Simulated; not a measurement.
# Pd3Cd3Pr3, a composed functional: a self-consistent calculation at fixed positions

Program: an electronic-structure code (development build), plane waves with its own PAW datasets. The cell is strained, with displaced atoms. It was generated, and needn't be a real material.

## Input

Lengths are in Å, energies in eV and positions fractional. Keys for the starting density, mixing and convergence are left out.

```yaml
crystal:
  lattice:
    - [7.755992, 0.018335, 0.00918]
    - [-3.862117, 6.693142, 0.011332]
    - [0.004827, 0.009667, 4.075994]
  atoms:
    - { symbol: Pd, position: [0.328555, 0.69077, 0.976456] }
    - { symbol: Pd, position: [0.716437, 0.334764, 0.024751] }
    - { symbol: Cd, position: [0.270418, 0.009323, 0.973998] }
    - { symbol: Cd, position: [0.742523, 0.747395, 0.989238] }
    - { symbol: Cd, position: [0.043737, 0.231393, 0.013275] }
    - { symbol: Pd, position: [0.037108, 0.949086, 0.450463] }
    - { symbol: Pr, position: [0.671426, 0.05742, 0.447035] }
    - { symbol: Pr, position: [0.374165, 0.392455, 0.466718] }
    - { symbol: Pr, position: [0.981046, 0.593054, 0.415026] }
kpoints:
  mp_grid: { grid: [3, 3, 5], shift: [0.0, 0.0, 0.0] }
magnetization:
  spin_polarized: false
scf:
  occupations: { method: fermi_dirac, width: 0.0572 }
  lower_state_search: "off"
hamiltonian:
  pseudopotentials: { kind: paw }
  xc:
    exchange: { pbe: { weight: 1.0, kappa: 1.079, mu: 0.2586 } }
    correlation: pbe
basis:
  ecutwfc: 420
```

## Result

- Free energy: -66840.6889 eV per cell, -7426.7432 eV per atom (its zero depends on the PAW datasets)
- Energy extrapolated to zero smearing: -66840.4064 eV per cell
- Valence electrons: 153
- k-points at the start of the run: 23
- Spin: not polarised

Electrons near each atom are the smooth valence density's integral over a sphere (radii in Å: Pd 1.40, Cd 1.40, Pr 1.40). The spheres may overlap, only waves up to 11 Å⁻¹ are summed, and the values aren't ionic charges.

| Atom | Electrons |
|---|---|
| Pd 1 | 17.21 |
| Pd 2 | 17.41 |
| Cd 3 | 18.92 |
| Cd 4 | 18.80 |
| Cd 5 | 18.90 |
| Pd 6 | 17.48 |
| Pr 7 | 10.47 |
| Pr 8 | 10.40 |
| Pr 9 | 10.59 |

Long-wave Fourier components of the smooth valence density, as its integral over the cell times exp(-iG·r), in electrons:

| h k l | d, Å | Re | Im |
|---|---|---|---|
| 1 0 0 | 6.727 | 17.2 | -3.97 |
| 0 1 0 | 6.702 | 14.1 | 0.81 |
| 1 -1 0 | 6.699 | 9.60 | -6.66 |
| 0 0 1 | 4.076 | 39.9 | -10.4 |
| 1 1 0 | 3.880 | 12.6 | -18.1 |
| 2 -1 0 | 3.878 | 16.1 | -2.85 |
| 1 -2 0 | 3.864 | 10.1 | -19.7 |
| 1 0 1 | 3.493 | -2.23 | -8.59 |
| 0 1 1 | 3.490 | -7.06 | 0.17 |
| 1 -1 -1 | 3.483 | -4.25 | 5.87 |
| 1 -1 1 | 3.482 | -8.34 | 6.11 |
| 1 0 -1 | 3.479 | -12.5 | 6.01 |
| 0 1 -1 | 3.475 | 1.18 | -1.23 |
| 2 0 0 | 3.364 | -20.7 | -2.91 |

This state isn't known to be the ground state.
